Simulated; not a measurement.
# Zr4C2S2Se, a composed functional: a self-consistent calculation at fixed positions

Program: an electronic-structure code (development build), plane waves with its own PAW datasets. The cell is a crystal's, with a point defect. It was generated, and needn't be a real material.

## Input

Lengths are in Å, energies in eV and positions fractional. Keys for the starting density, mixing and convergence are left out.

```yaml
crystal:
  lattice:
    - [1.778953, 3.148787, 0.038962]
    - [-1.802499, 3.162381, -0.016919]
    - [0.199267, 0.045383, 13.005965]
  atoms:
    - { symbol: Zr, position: [0.367577, 0.34901, 0.117149] }
    - { symbol: Zr, position: [0.715732, 0.628956, 0.597754] }
    - { symbol: Zr, position: [0.283594, 0.30061, 0.400538] }
    - { symbol: Zr, position: [0.685278, 0.632647, 0.887126] }
    - { symbol: C, position: [0.95957, 0.985604, 0.004982] }
    - { symbol: C, position: [0.051401, 0.951239, 0.506277] }
    - { symbol: S, position: [0.64474, 0.689734, 0.239256] }
    - { symbol: S, position: [0.261835, 0.342184, 0.753675] }
    - { symbol: Se, position: [0.905536, 0.162634, 0.742461] }
kpoints:
  mp_grid: { grid: [6, 6, 2], shift: [0.0, 0.5, 0.0] }
magnetization:
  spin_polarized: false
scf:
  occupations: { method: gaussian, width: 0.0965 }
  lower_state_search: "off"
hamiltonian:
  pseudopotentials: { kind: paw }
  xc: { exchange: { rpbe: 0.56, rpw86: 0.44 }, correlation: lyp }
basis:
  ecutwfc: 420
```

## Result

- Free energy: -24624.4349 eV per cell, -2736.0483 eV per atom (its zero depends on the PAW datasets)
- Energy extrapolated to zero smearing: -24624.4249 eV per cell
- Valence electrons: 84
- k-points at the start of the run: 36
- Spin: not polarised

Electrons near each atom are the smooth valence density's integral over a sphere (radii in Å: Zr 1.40, C 1.06, S 1.32, Se 1.40). The spheres may overlap, only waves up to 11 Å⁻¹ are summed, and the values aren't ionic charges.

| Atom | Electrons |
|---|---|
| Zr 1 | 10.00 |
| Zr 2 | 10.31 |
| Zr 3 | 9.96 |
| Zr 4 | 10.27 |
| C 5 | 3.59 |
| C 6 | 3.73 |
| S 7 | 5.54 |
| S 8 | 7.16 |
| Se 9 | 16.95 |

Long-wave Fourier components of the smooth valence density, as its integral over the cell times exp(-iG·r), in electrons:

| h k l | d, Å | Re | Im |
|---|---|---|---|
| 0 0 1 | 13.001 | -1.69 | 15.3 |
| 0 0 2 | 6.500 | -7.98 | -2.33 |
| 0 0 3 | 4.334 | -3.92 | -12.3 |
| 0 0 4 | 3.250 | -0.12 | 2.41 |
| 1 1 0 | 3.155 | -1.31 | -6.31 |
| 0 1 0 | 3.124 | -5.88 | -10.1 |
| 1 0 0 | 3.104 | 3.12 | 6.78 |
| 1 1 1 | 3.071 | 16.3 | 12.4 |
| 1 1 -1 | 3.061 | -9.43 | -6.70 |
| 0 1 -1 | 3.054 | -3.26 | -2.70 |
| 1 0 1 | 3.040 | -18.0 | 13.9 |
| 0 1 1 | 3.022 | 1.24 | 4.36 |
| 1 0 -1 | 2.998 | 11.3 | -9.70 |
| 1 1 2 | 2.847 | -2.22 | 0.92 |

This state isn't known to be the ground state.
